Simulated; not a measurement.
# Se2EuRb, r2SCAN +U: a self-consistent calculation at fixed positions

Program: an electronic-structure code (development build), plane waves with its own PAW datasets. The cell is a known structure type with other elements put in, then strained and with its atoms displaced. It was generated, and needn't be a real material.

## Input

Lengths are in Å, energies in eV and positions fractional. Keys for the starting density, mixing and convergence are left out.

```yaml
crystal:
  lattice:
    - [4.358232, -0.004903, 0.079142]
    - [-2.183362, 3.831615, 0.050468]
    - [-2.037155, 1.467191, 8.030981]
  atoms:
    - { symbol: Se, position: [0.245648, 0.787145, 0.690276] }
    - { symbol: Se, position: [0.749182, 0.160276, 0.33052] }
    - { symbol: Eu, position: [0.489382, 0.498153, 0.510476] }
    - { symbol: Rb, position: [0.960412, 0.944233, 0.984322] }
kpoints:
  mp_grid: { grid: [5, 5, 3], shift: [0.0, 0.0, 0.5] }
magnetization:
  spin_polarized: true
scf:
  occupations: { method: fermi_dirac, width: 0.0978 }
hamiltonian:
  pseudopotentials: { kind: paw }
  xc: r2scan
  hubbard:
    projectors: all-electron-ortho-atomic
    sites: [{ species: Eu, l: f, u_eff: 4.47 }]
basis:
  ecutwfc: 500
```

## Result

- Free energy: -23020.4540 eV per cell, -5755.1135 eV per atom (its zero depends on the PAW datasets)
- Energy extrapolated to zero smearing: -23020.4363 eV per cell
- Valence electrons: 58
- k-points at the start of the run: 38
- Spin: collinear
- Total spin moment of the cell: about 6.0 μB

Electrons near each atom are the smooth valence density's integral over a sphere (radii in Å: Se 1.40, Eu 1.40, Rb 1.40). The spheres may overlap, only waves up to 11 Å⁻¹ are summed, and the values aren't ionic charges. The spin moments are the program's own, from other spheres that don't overlap.

| Atom | Electrons | Spin moment, μB |
|---|---|---|
| Se 1 | 15.15 | -0.14 |
| Se 2 | 15.13 | -0.14 |
| Eu 3 | 14.69 | 6.30 |
| Rb 4 | 7.46 | -0.01 |

Eigenvalues of the Hubbard occupation matrices (spin up; spin down):

- Eu 3 4f: 0.37 1.00 1.00 1.00 1.00 1.00 1.00; 0.00 0.00 0.00 0.00 0.01 0.01 0.01

Long-wave Fourier components of the smooth valence density, as its integral over the cell times exp(-iG·r), in electrons:

| h k l | d, Å | Re | Im |
|---|---|---|---|
| 0 0 1 | 8.030 | -20.4 | 2.61 |
| 0 0 2 | 4.015 | 0.89 | 1.68 |
| 1 0 0 | 3.766 | -5.90 | 0.54 |
| 0 1 0 | 3.751 | 3.24 | 3.31 |
| 1 -1 -1 | 3.741 | -5.27 | -2.47 |
| 0 1 1 | 3.697 | -8.68 | -0.81 |
| 1 -1 0 | 3.625 | -6.04 | 3.44 |
| 1 0 -1 | 3.552 | -6.13 | 0.41 |
| 1 0 1 | 3.283 | 35.6 | 0.56 |
| 1 -1 -2 | 3.197 | 34.6 | 0.20 |
| 0 1 -1 | 3.163 | 29.1 | 5.37 |
| 0 1 2 | 3.067 | 4.22 | 3.77 |
| 1 -1 1 | 2.991 | 10.6 | -3.44 |
| 1 0 -2 | 2.898 | 11.0 | 0.77 |

This state isn't known to be the ground state.
